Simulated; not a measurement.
# La2MnBrO2, a composed functional: a self-consistent calculation at fixed positions

Program: an electronic-structure code (development build), plane waves with its own PAW datasets. The cell is a known structure type with other elements put in, at an estimated volume. It was generated, and needn't be a real material.

## Input

Lengths are in Å, energies in eV and positions fractional. Keys for the starting density, mixing and convergence are left out.

```yaml
crystal:
  lattice:
    - [2.00579652, 3.47413876, 0.0]
    - [-2.00579652, 3.47413876, 0.0]
    - [-2.00579652, 1.1580426, 9.47550569]
  atoms:
    - { symbol: La, position: [0.7467, 0.5066, 0.2401] }
    - { symbol: La, position: [0.2533, 0.4934, 0.7599] }
    - { symbol: Mn, position: [0.5, 0.0, 0.5], spin: 4.5 }
    - { symbol: Br, position: [0.0, 0.0, 0.0] }
    - { symbol: O, position: [0.436, 0.128, 0.308] }
    - { symbol: O, position: [0.564, 0.872, 0.692] }
kpoints:
  mp_grid: { grid: [3, 3, 1], shift: [0, 0, 0] }
magnetization:
  spin_polarized: true
scf:
  occupations: { method: gaussian, width: 0.0195 }
hamiltonian:
  pseudopotentials: { kind: paw }
  xc: { preset: r2scan0, exx: 0.231 }
basis:
  ecutwfc: 500
```

## Result

The hybrid ran on the mesh above. Its free energy and density were then corrected to a 5×5×2 mesh, by adding the change that an r2SCAN run showed between the two meshes.

- Free energy: -20369.0439 eV per cell, -3394.8406 eV per atom (its zero depends on the PAW datasets)
- Valence electrons: 56
- k-points at the start of the run: 4
- Spin: collinear
- Total spin moment of the cell: about 3.0 μB

Electrons near each atom are the smooth valence density's integral over a sphere (radii in Å: La 1.40, Mn 1.40, Br 1.40, O 0.95). The spheres may overlap, only waves up to 11 Å⁻¹ are summed, and the values aren't ionic charges. The spin moments are the program's own, from other spheres that don't overlap.

| Atom | Electrons | Spin moment, μB |
|---|---|---|
| La 1 | 8.21 | -0.10 |
| La 2 | 8.21 | -0.10 |
| Mn 3 | 14.76 | 3.42 |
| Br 4 | 6.19 | -0.03 |
| O 5 | 5.83 | -0.03 |
| O 6 | 5.83 | -0.03 |

Long-wave Fourier components of the smooth valence density, as its integral over the cell times exp(-iG·r), in electrons:

| h k l | d, Å | Re | Im |
|---|---|---|---|
| 0 0 1 | 9.476 | -11.0 | 0.00 |
| 0 0 2 | 4.738 | -4.29 | 0.00 |
| 0 1 1 | 3.449 | -16.6 | 0.00 |
| 1 0 0 | 3.449 | -16.6 | 0.00 |
| 1 1 0 | 3.449 | -16.6 | 0.00 |
| 0 1 0 | 3.375 | 11.6 | 0.00 |
| 1 0 -1 | 3.375 | 11.6 | 0.00 |
| 1 1 1 | 3.375 | 11.6 | 0.00 |
| 0 0 3 | 3.159 | -0.87 | 0.00 |
| 0 1 2 | 3.121 | 21.6 | 0.00 |
| 1 0 1 | 3.121 | 21.6 | 0.00 |
| 1 1 -1 | 3.121 | 21.6 | 0.00 |
| 1 0 -2 | 2.965 | -4.35 | 0.00 |
| 1 1 2 | 2.965 | -4.35 | 0.00 |

This state isn't known to be the ground state.
